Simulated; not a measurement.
# Br4Au4, a composed functional: a self-consistent calculation at fixed positions

Program: an electronic-structure code (development build), plane waves with its own PAW datasets. The cell matches entry 1510610 of the Crystallography Open Database, at 1.004 times its volume per atom.

## Input

Lengths are in Å, energies in eV and positions fractional. Keys for the starting density, mixing and convergence are left out.

```yaml
crystal:
  lattice:
    - [4.301104, 0.0, 0.0]
    - [0.0, 4.301104, 0.0]
    - [0.0, 0.0, 12.160432]
  atoms:
    - { symbol: Br, position: [0.25, 0.25, 0.157] }
    - { symbol: Br, position: [0.25, 0.25, 0.657] }
    - { symbol: Br, position: [0.75, 0.75, 0.343] }
    - { symbol: Br, position: [0.75, 0.75, 0.843] }
    - { symbol: Au, position: [0.0, 0.0, 0.0] }
    - { symbol: Au, position: [0.5, 0.0, 0.5] }
    - { symbol: Au, position: [0.5, 0.5, 0.0] }
    - { symbol: Au, position: [0.0, 0.5, 0.5] }
kpoints:
  mp_grid: { grid: [4, 4, 2], shift: [0.5, 0.5, 0.0] }
magnetization:
  spin_polarized: false
scf:
  occupations: { method: gaussian, width: 0.072 }
  lower_state_search: "off"
hamiltonian:
  pseudopotentials: { kind: paw }
  xc:
    exchange: { pbe: { weight: 1.0, kappa: 0.92, mu: 0.1013 } }
    correlation: pbe
basis:
  ecutwfc: 420
```

## Result

- Free energy: -62685.9684 eV per cell, -7835.7461 eV per atom (its zero depends on the PAW datasets)
- Energy extrapolated to zero smearing: -62685.9684 eV per cell
- Valence electrons: 104
- k-points at the start of the run: 6
- Spin: not polarised

Electrons near each atom are the smooth valence density's integral over a sphere (radii in Å: Br 1.40, Au 1.40). The spheres may overlap, only waves up to 11 Å⁻¹ are summed, and the values aren't ionic charges.

| Atom | Electrons |
|---|---|
| Br 1 | 6.15 |
| Br 2 | 6.15 |
| Br 3 | 6.15 |
| Br 4 | 6.15 |
| Au 5 | 17.83 |
| Au 6 | 17.83 |
| Au 7 | 17.83 |
| Au 8 | 17.83 |

Long-wave Fourier components of the smooth valence density, as its integral over the cell times exp(-iG·r), in electrons:

| h k l | d, Å | Re | Im |
|---|---|---|---|
| 0 0 2 | 6.080 | 58.1 | 0.00 |
| 0 1 2 | 3.511 | -13.1 | 0.00 |
| 0 1 -2 | 3.511 | 13.1 | 0.00 |
| 1 0 2 | 3.511 | -13.1 | 0.00 |
| 1 0 -2 | 3.511 | 13.1 | 0.00 |
| 1 1 0 | 3.041 | -11.2 | 0.00 |
| 1 -1 0 | 3.041 | 11.2 | 0.00 |
| 0 0 4 | 3.040 | 39.2 | 0.00 |
| 1 1 1 | 2.950 | 45.9 | 0.00 |
| 1 1 -1 | 2.950 | 45.9 | 0.00 |
| 1 -1 1 | 2.950 | 45.9 | 0.00 |
| 1 -1 -1 | 2.950 | 45.9 | 0.00 |
| 1 1 2 | 2.720 | 3.57 | 0.00 |
| 1 1 -2 | 2.720 | 3.57 | 0.00 |

This state isn't known to be the ground state.
